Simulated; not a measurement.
# In2LaHg2, PBE: a self-consistent calculation at fixed positions

Program: an electronic-structure code (development build), plane waves with its own PAW datasets. The cell is disordered. It was generated, and needn't be a real material.

## Input

Lengths are in Å, energies in eV and positions fractional. Keys for the starting density, mixing and convergence are left out.

```yaml
crystal:
  lattice:
    - [5.876007, 0.855332, 0.292159]
    - [-0.731161, 4.544101, 0.759227]
    - [-1.106593, -0.475706, 5.593349]
  atoms:
    - { symbol: In, position: [0.924618, 0.398114, 0.510306] }
    - { symbol: In, position: [0.506903, 0.496094, 0.716213] }
    - { symbol: La, position: [0.803594, 0.95406, 0.069263] }
    - { symbol: Hg, position: [0.344571, 0.935256, 0.325227] }
    - { symbol: Hg, position: [0.250223, 0.98247, 0.79842] }
kpoints:
  mp_grid: { grid: [3, 4, 3], shift: [0.5, 0.5, 0.0] }
magnetization:
  spin_polarized: false
scf:
  occupations: { method: fermi_dirac }
  lower_state_search: "off"
hamiltonian:
  pseudopotentials: { kind: paw }
  xc: pbe
basis:
  ecutwfc: 420
```

## Result

- Free energy: -45073.2183 eV per cell, -9014.6437 eV per atom (its zero depends on the PAW datasets)
- Energy extrapolated to zero smearing: -45073.1709 eV per cell
- Valence electrons: 77
- k-points at the start of the run: 18
- Spin: not polarised

Electrons near each atom are the smooth valence density's integral over a sphere (radii in Å: In 1.40, La 1.40, Hg 1.40). The spheres may overlap, only waves up to 11 Å⁻¹ are summed, and the values aren't ionic charges.

| Atom | Electrons |
|---|---|
| In 1 | 11.39 |
| In 2 | 11.47 |
| La 3 | 8.13 |
| Hg 4 | 18.59 |
| Hg 5 | 18.67 |

Long-wave Fourier components of the smooth valence density, as its integral over the cell times exp(-iG·r), in electrons:

| h k l | d, Å | Re | Im |
|---|---|---|---|
| 1 0 0 | 5.873 | -8.37 | -18.9 |
| 0 0 1 | 5.619 | -8.69 | 9.11 |
| 0 1 0 | 4.637 | 19.3 | 3.84 |
| 1 0 -1 | 4.417 | -5.99 | 4.20 |
| 0 1 1 | 3.784 | 16.9 | -4.83 |
| 1 0 1 | 3.778 | 3.90 | -0.13 |
| 1 1 0 | 3.658 | 4.04 | -31.3 |
| 1 -1 0 | 3.621 | -10.5 | -16.9 |
| 0 1 -1 | 3.400 | 6.40 | 12.8 |
| 1 -1 -1 | 3.330 | 5.18 | -13.6 |
| 1 1 -1 | 3.081 | 0.21 | 1.88 |
| 1 1 1 | 3.050 | 6.63 | 23.0 |
| 2 0 0 | 2.936 | -8.13 | 19.1 |
| 1 -1 1 | 2.821 | 18.6 | 14.2 |

This state isn't known to be the ground state.
